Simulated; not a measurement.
# S4Cr2Cu2, a composed functional: a self-consistent calculation at fixed positions

Program: an electronic-structure code (development build), plane waves with its own PAW datasets. The cell is a crystal's, with a point defect. It was generated, and needn't be a real material. It carries a charge of -1 e.

## Input

Lengths are in Å, energies in eV and positions fractional. Keys for the starting density, mixing and convergence are left out.

```yaml
crystal:
  lattice:
    - [5.205184, 3.065751, -0.072095]
    - [-1.779988, 3.143565, 0.038722]
    - [1.635945, 1.044677, 6.340074]
  atoms:
    - { symbol: S, position: [0.261215, 0.99879, 0.197348] }
    - { symbol: S, position: [0.769826, 0.50389, 0.198223] }
    - { symbol: S, position: [0.240934, 0.507487, 0.773958] }
    - { symbol: Cr, position: [0.738331, 0.00523, 0.772573] }
    - { symbol: Cu, position: [0.147058, 0.001678, 0.55762] }
    - { symbol: Cu, position: [0.649031, 0.503412, 0.557116] }
    - { symbol: Cr, position: [0.99897, 0.992285, 0.998361] }
    - { symbol: S, position: [0.495559, 0.502055, 0.005163] }
kpoints:
  mp_grid: { grid: [3, 5, 3], shift: [0.0, 0.0, 0.0] }
magnetization:
  spin_polarized: false
scf:
  occupations: { method: tetrahedron }
  lower_state_search: "off"
hamiltonian:
  pseudopotentials: { kind: paw }
  xc: { exchange: r2scan, correlation: pbesol }
total_charge: -1
basis:
  ecutwfc: 500
```

## Result

- Free energy: -23664.7991 eV per cell, -2958.0999 eV per atom (its zero depends on the PAW datasets)
- Valence electrons: 91
- k-points at the start of the run: 23
- Spin: not polarised

Electrons near each atom are the smooth valence density's integral over a sphere (radii in Å: S 1.32, Cr 1.40, Cu 1.40). The spheres may overlap, only waves up to 11 Å⁻¹ are summed, and the values aren't ionic charges.

| Atom | Electrons |
|---|---|
| S 1 | 5.50 |
| S 2 | 5.48 |
| S 3 | 5.51 |
| Cr 4 | 13.37 |
| Cu 5 | 18.57 |
| Cu 6 | 18.64 |
| Cr 7 | 13.51 |
| S 8 | 5.45 |

Long-wave Fourier components of the smooth valence density, as the integral over the cell of the density times exp(-iG·r), in electrons:

| h k l | d, Å | Re | Im |
|---|---|---|---|
| 0 0 1 | 6.362 | -9.89 | 20.4 |
| 1 0 0 | 5.797 | 7.52 | 7.62 |
| 1 0 1 | 5.049 | -0.15 | 0.33 |
| 1 0 -1 | 3.788 | 14.1 | 1.27 |
| 0 1 0 | 3.611 | 14.2 | 0.65 |
| 1 0 2 | 3.192 | 5.50 | -6.44 |
| 0 0 2 | 3.181 | 18.2 | -19.5 |
| 0 1 1 | 3.171 | 8.20 | 7.32 |
| 0 1 -1 | 3.111 | 7.75 | -6.57 |
| 1 1 0 | 3.079 | 28.5 | -16.5 |
| 1 -1 0 | 3.051 | 28.3 | -16.8 |
| 1 1 1 | 2.974 | -12.6 | 28.9 |
| 2 0 1 | 2.971 | 28.6 | 16.6 |
| 1 -1 1 | 2.901 | -13.2 | 26.6 |

This state isn't known to be the ground state. Spin polarisation was switched off, and a magnetic state may lie much lower.
